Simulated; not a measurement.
# PdF2Ag2, PBE: a self-consistent calculation at fixed positions

Program: an electronic-structure code (development build), plane waves with its own PAW datasets. The cell is a known structure type with other elements put in, at an estimated volume. It was generated, and needn't be a real material.

## Input

Lengths are in Å, energies in eV and positions fractional. Keys for the starting density, mixing and convergence are left out.

```yaml
crystal:
  lattice:
    - [0.0, 3.120159, 0.0]
    - [4.725027, 0.0, 0.0]
    - [2.362514, 1.560079, -5.133308]
  atoms:
    - { symbol: Pd, position: [0.0, 0.0, 0.0] }
    - { symbol: F, position: [0.3627, 0.8627, 0.2746] }
    - { symbol: F, position: [0.6373, 0.1373, 0.7254] }
    - { symbol: Ag, position: [0.35758, 0.35758, 0.28484] }
    - { symbol: Ag, position: [0.64242, 0.64242, 0.71516] }
kpoints:
  mp_grid: { grid: [6, 4, 4], shift: [0.5, 0.0, 0.0] }
magnetization:
  spin_polarized: false
scf:
  occupations: { method: cold, width: 0.0288 }
  lower_state_search: "off"
hamiltonian:
  pseudopotentials: { kind: paw }
  xc: pbe
basis:
  ecutwfc: 420
```

## Result

- Free energy: -23766.7867 eV per cell, -4753.3573 eV per atom (its zero depends on the PAW datasets)
- Energy extrapolated to zero smearing: -23766.7868 eV per cell
- Valence electrons: 70
- k-points at the start of the run: 30
- Spin: not polarised

Electrons near each atom are the smooth valence density's integral over a sphere (radii in Å: Pd 1.40, F 0.96, Ag 1.40). The spheres may overlap, only waves up to 11 Å⁻¹ are summed, and the values aren't ionic charges.

| Atom | Electrons |
|---|---|
| Pd 1 | 17.28 |
| F 2 | 6.69 |
| F 3 | 6.69 |
| Ag 4 | 17.88 |
| Ag 5 | 17.88 |

Long-wave Fourier components of the smooth valence density, as its integral over the cell times exp(-iG·r), in electrons:

| h k l | d, Å | Re | Im |
|---|---|---|---|
| 0 0 1 | 5.133 | 6.28 | 0.00 |
| 0 1 0 | 4.292 | 3.08 | 0.00 |
| 0 1 1 | 4.292 | 3.08 | 0.00 |
| 1 0 0 | 2.985 | -11.1 | 0.00 |
| 1 0 1 | 2.985 | -11.1 | 0.00 |
| 0 1 2 | 2.772 | 23.4 | 0.00 |
| 0 1 -1 | 2.772 | 23.4 | 0.00 |
| 1 1 1 | 2.604 | 22.9 | 0.00 |
| 1 -1 0 | 2.604 | 22.9 | 0.00 |
| 0 0 2 | 2.567 | -19.4 | 0.00 |
| 0 2 1 | 2.362 | 39.0 | 0.00 |
| 1 1 0 | 2.322 | 6.18 | 0.00 |
| 1 -1 -1 | 2.322 | 6.18 | 0.00 |
| 1 1 2 | 2.322 | 6.18 | 0.00 |

This state isn't known to be the ground state.
